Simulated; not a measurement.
# In2ZnTe4, PBE: a self-consistent calculation at fixed positions

Program: an electronic-structure code (development build), plane waves with its own PAW datasets. The cell is a known structure type with other elements put in, at an estimated volume. It was generated, and needn't be a real material.

## Input

Lengths are in Å, energies in eV and positions fractional. Keys for the starting density, mixing and convergence are left out.

```yaml
crystal:
  lattice:
    - [0.0, 6.106922, 0.0]
    - [6.106922, 0.0, 0.0]
    - [3.053461, 3.053461, -6.21944]
  atoms:
    - { symbol: In, position: [0.5, 0.5, 0.0] }
    - { symbol: Zn, position: [0.0, 0.0, 0.0] }
    - { symbol: In, position: [0.75, 0.25, 0.5] }
    - { symbol: Te, position: [0.375, 0.375, 0.75] }
    - { symbol: Te, position: [0.625, 0.125, 0.25] }
    - { symbol: Te, position: [0.875, 0.875, 0.75] }
    - { symbol: Te, position: [0.125, 0.625, 0.25] }
kpoints:
  mp_grid: { grid: [4, 4, 3], shift: [0.5, 0.5, 0.5] }
magnetization:
  spin_polarized: false
scf:
  occupations: { method: gaussian, width: 0.153 }
  lower_state_search: "off"
hamiltonian:
  pseudopotentials: { kind: paw }
  xc: pbe
basis:
  ecutwfc: 420
```

## Result

- Free energy: -42436.1515 eV per cell, -6062.3074 eV per atom (its zero depends on the PAW datasets)
- Energy extrapolated to zero smearing: -42436.1515 eV per cell
- Valence electrons: 102
- k-points at the start of the run: 24
- Spin: not polarised

Electrons near each atom are the smooth valence density's integral over a sphere (radii in Å: In 1.40, Zn 1.40, Te 1.40). The spheres may overlap, only waves up to 11 Å⁻¹ are summed, and the values aren't ionic charges.

| Atom | Electrons |
|---|---|
| In 1 | 11.66 |
| Zn 2 | 11.22 |
| In 3 | 11.66 |
| Te 4 | 14.24 |
| Te 5 | 14.24 |
| Te 6 | 14.24 |
| Te 7 | 14.24 |

Long-wave Fourier components of the smooth valence density, as its integral over the cell times exp(-iG·r), in electrons:

| h k l | d, Å | Re | Im |
|---|---|---|---|
| 0 0 1 | 6.219 | 10.8 | 0.00 |
| 0 1 0 | 5.482 | -0.13 | -10.6 |
| 0 1 1 | 5.482 | -0.13 | 10.6 |
| 1 0 0 | 5.482 | -0.13 | 10.6 |
| 1 0 1 | 5.482 | -0.13 | -10.6 |
| 1 1 1 | 4.318 | 9.68 | 0.00 |
| 1 -1 0 | 4.318 | 9.68 | 0.00 |
| 1 1 0 | 3.547 | 26.3 | 43.0 |
| 1 1 2 | 3.547 | 26.3 | -43.0 |
| 1 -1 1 | 3.547 | 26.3 | 43.0 |
| 1 -1 -1 | 3.547 | 26.3 | -43.0 |
| 0 1 2 | 3.430 | 0.65 | -8.23 |
| 0 1 -1 | 3.430 | 0.65 | 8.23 |
| 1 0 2 | 3.430 | 0.65 | 8.23 |

This state isn't known to be the ground state.
